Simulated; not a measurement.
# Mn4Lu2, r2SCAN: a self-consistent calculation at fixed positions

Program: an electronic-structure code (development build), plane waves with its own PAW datasets. The cell is a known structure type with other elements put in, then strained and with its atoms displaced. It was generated, and needn't be a real material.

## Input

Lengths are in Å, energies in eV and positions fractional. Keys for the starting density, mixing and convergence are left out.

```yaml
crystal:
  lattice:
    - [0.006592, 3.595783, 3.694047]
    - [3.669935, 0.056038, 3.644601]
    - [3.759314, 3.635716, -0.033341]
  atoms:
    - { symbol: Mn, position: [0.625914, 0.642402, 0.632814] }
    - { symbol: Mn, position: [0.095732, 0.645854, 0.615309] }
    - { symbol: Mn, position: [0.63464, 0.654718, 0.110033] }
    - { symbol: Mn, position: [0.655257, 0.101892, 0.621407] }
    - { symbol: Lu, position: [0.021168, 0.969621, 0.025612] }
    - { symbol: Lu, position: [0.255023, 0.254202, 0.260411] }
kpoints:
  mp_grid: { grid: [4, 4, 4], shift: [0.5, 0.0, 0.5] }
magnetization:
  spin_polarized: false
scf:
  occupations: { method: fermi_dirac }
  lower_state_search: "off"
hamiltonian:
  pseudopotentials: { kind: paw }
  xc: r2scan
basis:
  ecutwfc: 500
```

## Result

- Free energy: -45100.5210 eV per cell, -7516.7535 eV per atom (its zero depends on the PAW datasets)
- Energy extrapolated to zero smearing: -45100.3931 eV per cell
- Valence electrons: 110
- k-points at the start of the run: 32
- Spin: not polarised

Electrons near each atom are the smooth valence density's integral over a sphere (radii in Å: Mn 1.40, Lu 1.40). The spheres may overlap, only waves up to 11 Å⁻¹ are summed, and the values aren't ionic charges.

| Atom | Electrons |
|---|---|
| Mn 1 | 14.68 |
| Mn 2 | 14.75 |
| Mn 3 | 14.66 |
| Mn 4 | 14.73 |
| Lu 5 | 23.06 |
| Lu 6 | 23.01 |

Long-wave Fourier components of the smooth valence density, as the integral over the cell of the density times exp(-iG·r), in electrons:

| h k l | d, Å | Re | Im |
|---|---|---|---|
| 0 0 1 | 4.288 | 1.74 | -5.53 |
| 1 1 1 | 4.239 | 6.14 | -0.29 |
| 1 0 0 | 4.226 | 5.85 | -1.68 |
| 0 1 0 | 4.152 | 7.05 | 5.84 |
| 0 1 1 | 3.710 | -3.46 | 2.29 |
| 1 1 0 | 3.685 | -4.30 | 2.61 |
| 1 0 1 | 3.587 | -6.48 | -3.81 |
| 1 0 -1 | 2.644 | 31.6 | -0.35 |
| 1 1 2 | 2.613 | 30.7 | -2.85 |
| 1 2 1 | 2.586 | 30.9 | -2.89 |
| 2 1 1 | 2.577 | 30.6 | -11.2 |
| 0 1 -1 | 2.564 | 30.3 | 5.01 |
| 1 -1 0 | 2.545 | 30.9 | -2.70 |
| 0 1 2 | 2.258 | 30.3 | 21.5 |

This state isn't known to be the ground state. Spin polarisation was switched off, and a magnetic state may lie much lower.
